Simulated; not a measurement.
# Ge6Lu6Ir4, PBE: a self-consistent calculation at fixed positions

Program: an electronic-structure code (development build), plane waves with its own PAW datasets. The cell is strained, with displaced atoms. It was generated, and needn't be a real material.

## Input

Lengths are in Å, energies in eV and positions fractional. Keys for the starting density, mixing and convergence are left out.

```yaml
crystal:
  lattice:
    - [4.163471, 0.011179, 0.028712]
    - [2.06838, -5.232088, -0.017125]
    - [-0.094173, -0.086428, -13.784915]
  atoms:
    - { symbol: Ge, position: [0.836839, 0.311485, 0.758516] }
    - { symbol: Ge, position: [0.137764, 0.716839, 0.248767] }
    - { symbol: Lu, position: [0.416106, 0.156454, 0.882275] }
    - { symbol: Lu, position: [0.582033, 0.822013, 0.3861] }
    - { symbol: Lu, position: [0.595532, 0.806522, 0.114239] }
    - { symbol: Lu, position: [0.428897, 0.151716, 0.618025] }
    - { symbol: Ir, position: [0.657385, 0.627409, 0.896991] }
    - { symbol: Ir, position: [0.287094, 0.378232, 0.393764] }
    - { symbol: Ir, position: [0.302071, 0.422191, 0.095293] }
    - { symbol: Ir, position: [0.689742, 0.579734, 0.606042] }
    - { symbol: Ge, position: [0.176381, 0.705528, 0.964031] }
    - { symbol: Ge, position: [0.897362, 0.215887, 0.462505] }
    - { symbol: Ge, position: [0.88852, 0.250497, 0.033186] }
    - { symbol: Ge, position: [0.124979, 0.738814, 0.537078] }
    - { symbol: Lu, position: [0.146275, 0.684136, 0.763149] }
    - { symbol: Lu, position: [0.866128, 0.285601, 0.24776] }
kpoints:
  mp_grid: { grid: [5, 4, 2], shift: [0.5, 0.0, 0.5] }
magnetization:
  spin_polarized: false
scf:
  occupations: { method: fermi_dirac }
  lower_state_search: "off"
hamiltonian:
  pseudopotentials: { kind: paw }
  xc: pbe
basis:
  ecutwfc: 420
```

## Result

- Free energy: -161917.5477 eV per cell, -10119.8467 eV per atom (its zero depends on the PAW datasets)
- Energy extrapolated to zero smearing: -161917.4338 eV per cell
- Valence electrons: 302
- k-points at the start of the run: 20
- Spin: not polarised

Electrons near each atom are the smooth valence density's integral over a sphere (radii in Å: Ge 1.40, Lu 1.40, Ir 1.40). The spheres may overlap, only waves up to 11 Å⁻¹ are summed, and the values aren't ionic charges.

| Atom | Electrons |
|---|---|
| Ge 1 | 13.37 |
| Ge 2 | 13.23 |
| Lu 3 | 23.00 |
| Lu 4 | 22.93 |
| Lu 5 | 22.97 |
| Lu 6 | 22.90 |
| Ir 7 | 16.51 |
| Ir 8 | 16.18 |
| Ir 9 | 16.31 |
| Ir 10 | 16.17 |
| Ge 11 | 13.93 |
| Ge 12 | 13.33 |
| Ge 13 | 13.30 |
| Ge 14 | 13.30 |
| Lu 15 | 23.06 |
| Lu 16 | 22.95 |

Long-wave Fourier components of the smooth valence density, as its integral over the cell times exp(-iG·r), in electrons:

| h k l | d, Å | Re | Im |
|---|---|---|---|
| 0 0 1 | 13.783 | 4.17 | 1.61 |
| 0 0 2 | 6.892 | 2.33 | 5.26 |
| 0 1 0 | 5.237 | -25.9 | 3.76 |
| 0 1 1 | 4.916 | -6.42 | 2.91 |
| 0 1 -1 | 4.876 | -9.79 | 7.53 |
| 0 0 3 | 4.594 | -4.10 | -1.11 |
| 0 1 2 | 4.195 | 10.3 | 6.00 |
| 0 1 -2 | 4.146 | 10.8 | -1.49 |
| 1 0 0 | 3.876 | -18.2 | -3.40 |
| 1 1 0 | 3.862 | -14.3 | -4.60 |
| 1 0 -1 | 3.748 | -21.1 | 4.76 |
| 1 1 -1 | 3.727 | 24.1 | 1.44 |
| 1 0 1 | 3.714 | 14.7 | -11.0 |
| 1 1 1 | 3.711 | -18.0 | -2.19 |

This state isn't known to be the ground state.
